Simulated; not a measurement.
# Ba3In2Br2O5, a composed functional: a self-consistent calculation at fixed positions

Program: an electronic-structure code (development build), plane waves with its own PAW datasets. The cell matches entry 2002540 of the Crystallography Open Database, at 1.021 times its volume per atom.

## Input

Lengths are in Å, energies in eV and positions fractional. Keys for the starting density, mixing and convergence are left out.

```yaml
crystal:
  lattice:
    - [0.0, 4.283858, 0.0]
    - [4.283858, 0.0, 0.0]
    - [2.141929, 2.141929, -13.0165]
  atoms:
    - { symbol: Ba, position: [0.5, 0.5, 0.0] }
    - { symbol: Ba, position: [0.3448, 0.3448, 0.3104] }
    - { symbol: Ba, position: [0.6552, 0.6552, 0.6896] }
    - { symbol: In, position: [0.0794, 0.0794, 0.8412] }
    - { symbol: In, position: [0.9206, 0.9206, 0.1588] }
    - { symbol: Br, position: [0.2048, 0.2048, 0.5904] }
    - { symbol: Br, position: [0.7952, 0.7952, 0.4096] }
    - { symbol: O, position: [0.5896, 0.0896, 0.8208] }
    - { symbol: O, position: [0.0896, 0.5896, 0.8208] }
    - { symbol: O, position: [0.4104, 0.9104, 0.1792] }
    - { symbol: O, position: [0.9104, 0.4104, 0.1792] }
    - { symbol: O, position: [0.0, 0.0, 0.0] }
kpoints:
  mp_grid: { grid: [4, 4, 2], shift: [0.0, 0.0, 0.5] }
magnetization:
  spin_polarized: false
scf:
  occupations: { method: cold, width: 0.0124 }
  lower_state_search: "off"
hamiltonian:
  pseudopotentials: { kind: paw }
  xc: { exchange: { b88: 0.51, rpw86: 0.49 }, correlation: vwn5 }
basis:
  ecutwfc: 420
```

## Result

- Free energy: -38136.4387 eV per cell, -3178.0366 eV per atom (its zero depends on the PAW datasets)
- Energy extrapolated to zero smearing: -38136.4387 eV per cell
- Valence electrons: 100
- k-points at the start of the run: 10
- Spin: not polarised

Electrons near each atom are the smooth valence density's integral over a sphere (radii in Å: Ba 1.40, In 1.40, Br 1.40, O 0.95). The spheres may overlap, only waves up to 11 Å⁻¹ are summed, and the values aren't ionic charges.

| Atom | Electrons |
|---|---|
| Ba 1 | 7.33 |
| Ba 2 | 7.41 |
| Ba 3 | 7.41 |
| In 4 | 11.66 |
| In 5 | 11.66 |
| Br 6 | 6.19 |
| Br 7 | 6.19 |
| O 8 | 5.69 |
| O 9 | 5.69 |
| O 10 | 5.69 |
| O 11 | 5.69 |
| O 12 | 5.73 |

Long-wave Fourier components of the smooth valence density, as its integral over the cell times exp(-iG·r), in electrons:

| h k l | d, Å | Re | Im |
|---|---|---|---|
| 0 0 1 | 13.017 | 20.9 | 0.00 |
| 0 0 2 | 6.508 | -16.5 | 0.00 |
| 0 0 3 | 4.339 | -17.4 | 0.00 |
| 0 1 0 | 4.227 | 12.8 | 0.00 |
| 0 1 1 | 4.227 | 12.8 | 0.00 |
| 1 0 0 | 4.227 | 12.8 | 0.00 |
| 1 0 1 | 4.227 | 12.8 | 0.00 |
| 0 1 2 | 3.841 | 5.07 | 0.00 |
| 0 1 -1 | 3.841 | 5.07 | 0.00 |
| 1 0 2 | 3.841 | 5.07 | 0.00 |
| 1 0 -1 | 3.841 | 5.07 | 0.00 |
| 0 1 -2 | 3.308 | -6.54 | 0.00 |
| 1 0 -2 | 3.308 | -6.54 | 0.00 |
| 0 1 3 | 3.308 | -6.54 | 0.00 |

This state isn't known to be the ground state.
